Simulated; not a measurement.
# B3N6NaSr4, PBE: a self-consistent calculation at fixed positions

Program: an electronic-structure code (development build), plane waves with its own PAW datasets. The cell is strained, with displaced atoms. It was generated, and needn't be a real material.

## Input

Lengths are in Å, energies in eV and positions fractional. Keys for the starting density, mixing and convergence are left out.

```yaml
crystal:
  lattice:
    - [-3.837577, 3.810055, 3.70065]
    - [3.804462, -3.932792, 3.790272]
    - [3.871651, 3.966866, -3.823387]
  atoms:
    - { symbol: B, position: [0.00615, 0.4977, 0.510807] }
    - { symbol: B, position: [0.49143, 0.991971, 0.476277] }
    - { symbol: B, position: [0.513928, 0.510565, 0.018545] }
    - { symbol: "N", position: [0.985449, 0.329407, 0.351942] }
    - { symbol: "N", position: [0.336555, 0.038495, 0.34255] }
    - { symbol: "N", position: [0.009516, 0.671559, 0.645663] }
    - { symbol: "N", position: [0.718353, 0.024037, 0.685658] }
    - { symbol: "N", position: [0.321949, 0.326849, 0.992136] }
    - { symbol: "N", position: [0.688884, 0.681115, 0.015715] }
    - { symbol: Na, position: [0.026675, 0.004355, 0.010076] }
    - { symbol: Sr, position: [0.482158, 0.517521, 0.516526] }
    - { symbol: Sr, position: [0.540849, 0.03553, 0.017316] }
    - { symbol: Sr, position: [0.992086, 0.987325, 0.452913] }
    - { symbol: Sr, position: [0.010248, 0.505179, 0.013642] }
kpoints:
  mp_grid: { grid: [4, 4, 4], shift: [0.0, 0.0, 0.5] }
magnetization:
  spin_polarized: false
scf:
  occupations: { method: fermi_dirac }
  lower_state_search: "off"
hamiltonian:
  pseudopotentials: { kind: paw }
  xc: pbe
basis:
  ecutwfc: 420
```

## Result

- Free energy: -18445.8307 eV per cell, -1317.5593 eV per atom (its zero depends on the PAW datasets)
- Energy extrapolated to zero smearing: -18445.8307 eV per cell
- Valence electrons: 88
- k-points at the start of the run: 32
- Spin: not polarised

Electrons near each atom are the smooth valence density's integral over a sphere (radii in Å: B 1.15, N 1.02, Na 1.40, Sr 1.40). The spheres may overlap, only waves up to 11 Å⁻¹ are summed, and the values aren't ionic charges.

| Atom | Electrons |
|---|---|
| B 1 | 5.71 |
| B 2 | 3.78 |
| B 3 | 4.68 |
| N 4 | 5.35 |
| N 5 | 5.09 |
| N 6 | 5.24 |
| N 7 | 4.79 |
| N 8 | 5.08 |
| N 9 | 5.15 |
| Na 10 | 8.46 |
| Sr 11 | 8.04 |
| Sr 12 | 8.06 |
| Sr 13 | 8.12 |
| Sr 14 | 8.03 |

Long-wave Fourier components of the smooth valence density, as its integral over the cell times exp(-iG·r), in electrons:

| h k l | d, Å | Re | Im |
|---|---|---|---|
| 0 0 1 | 5.486 | 5.27 | -3.63 |
| 0 1 -1 | 5.482 | 6.47 | 1.19 |
| 1 -1 0 | 5.439 | 6.88 | 0.60 |
| 1 0 -1 | 5.383 | 4.31 | 2.64 |
| 0 1 0 | 5.337 | 6.19 | -1.68 |
| 1 0 0 | 5.308 | 8.28 | 0.49 |
| 1 -1 1 | 3.887 | -0.09 | -2.16 |
| 1 -1 -1 | 3.838 | 2.88 | -0.33 |
| 1 1 -1 | 3.744 | 0.57 | -0.51 |
| 0 1 -2 | 3.196 | -9.40 | -3.67 |
| 1 -2 1 | 3.167 | -7.22 | -2.08 |
| 1 0 -2 | 3.162 | -4.74 | -3.49 |
| 1 1 -2 | 3.135 | -8.53 | 0.32 |
| 1 -2 0 | 3.126 | -3.42 | -4.61 |

This state isn't known to be the ground state.
